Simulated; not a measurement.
# Ru4Y2, r2SCAN0: a self-consistent calculation at fixed positions

Program: an electronic-structure code (development build), plane waves with its own PAW datasets. The cell is a known structure type with other elements put in, at an estimated volume. It was generated, and needn't be a real material.

## Input

Lengths are in Å, energies in eV and positions fractional. Keys for the starting density, mixing and convergence are left out.

```yaml
crystal:
  lattice:
    - [0.0, 3.701402, 3.701402]
    - [3.701402, 0.0, 3.701402]
    - [3.701402, 3.701402, 0.0]
  atoms:
    - { symbol: Ru, position: [0.625, 0.625, 0.625] }
    - { symbol: Ru, position: [0.125, 0.625, 0.625] }
    - { symbol: Ru, position: [0.625, 0.625, 0.125] }
    - { symbol: Ru, position: [0.625, 0.125, 0.625] }
    - { symbol: "Y", position: [0.0, 0.0, 0.0] }
    - { symbol: "Y", position: [0.25, 0.25, 0.25] }
kpoints:
  mp_grid: { grid: [3, 3, 3], shift: [0, 0, 0] }
magnetization:
  spin_polarized: false
scf:
  occupations: { method: fermi_dirac }
hamiltonian:
  pseudopotentials: { kind: paw }
  xc: r2scan0
basis:
  ecutwfc: 500
```

## Result

The hybrid ran on the mesh above. Its free energy and density were then corrected to a 4×4×4 mesh, by adding the change that an r2SCAN run showed between the two meshes.

- Free energy: -31276.1770 eV per cell, -5212.6962 eV per atom (its zero depends on the PAW datasets)
- Valence electrons: 86
- k-points at the start of the run: 4
- Spin: not polarised

Electrons near each atom are the smooth valence density's integral over a sphere (radii in Å: Ru 1.40, Y 1.40). The spheres may overlap, only waves up to 11 Å⁻¹ are summed, and the values aren't ionic charges.

| Atom | Electrons |
|---|---|
| Ru 1 | 15.43 |
| Ru 2 | 15.43 |
| Ru 3 | 15.43 |
| Ru 4 | 15.43 |
| Y 5 | 9.00 |
| Y 6 | 9.00 |

Long-wave Fourier components of the smooth valence density, as the integral over the cell of the density times exp(-iG·r), in electrons:

| h k l | d, Å | Re | Im |
|---|---|---|---|
| 0 0 1 | 4.274 | -10.2 | 10.2 |
| 0 1 0 | 4.274 | -10.2 | 10.2 |
| 1 0 0 | 4.274 | -10.2 | 10.2 |
| 1 1 1 | 4.274 | -10.2 | -10.2 |
| 0 1 -1 | 2.617 | 8.62 | 0.00 |
| 1 0 -1 | 2.617 | 8.62 | 0.00 |
| 1 1 2 | 2.617 | 8.62 | 0.00 |
| 1 2 1 | 2.617 | 8.62 | 0.00 |
| 1 -1 0 | 2.617 | 8.62 | 0.00 |
| 2 1 1 | 2.617 | 8.62 | 0.00 |
| 0 1 2 | 2.232 | 13.2 | 13.2 |
| 0 2 1 | 2.232 | 13.2 | 13.2 |
| 1 0 2 | 2.232 | 13.2 | 13.2 |
| 1 1 -1 | 2.232 | 13.2 | -13.2 |

This state isn't known to be the ground state.
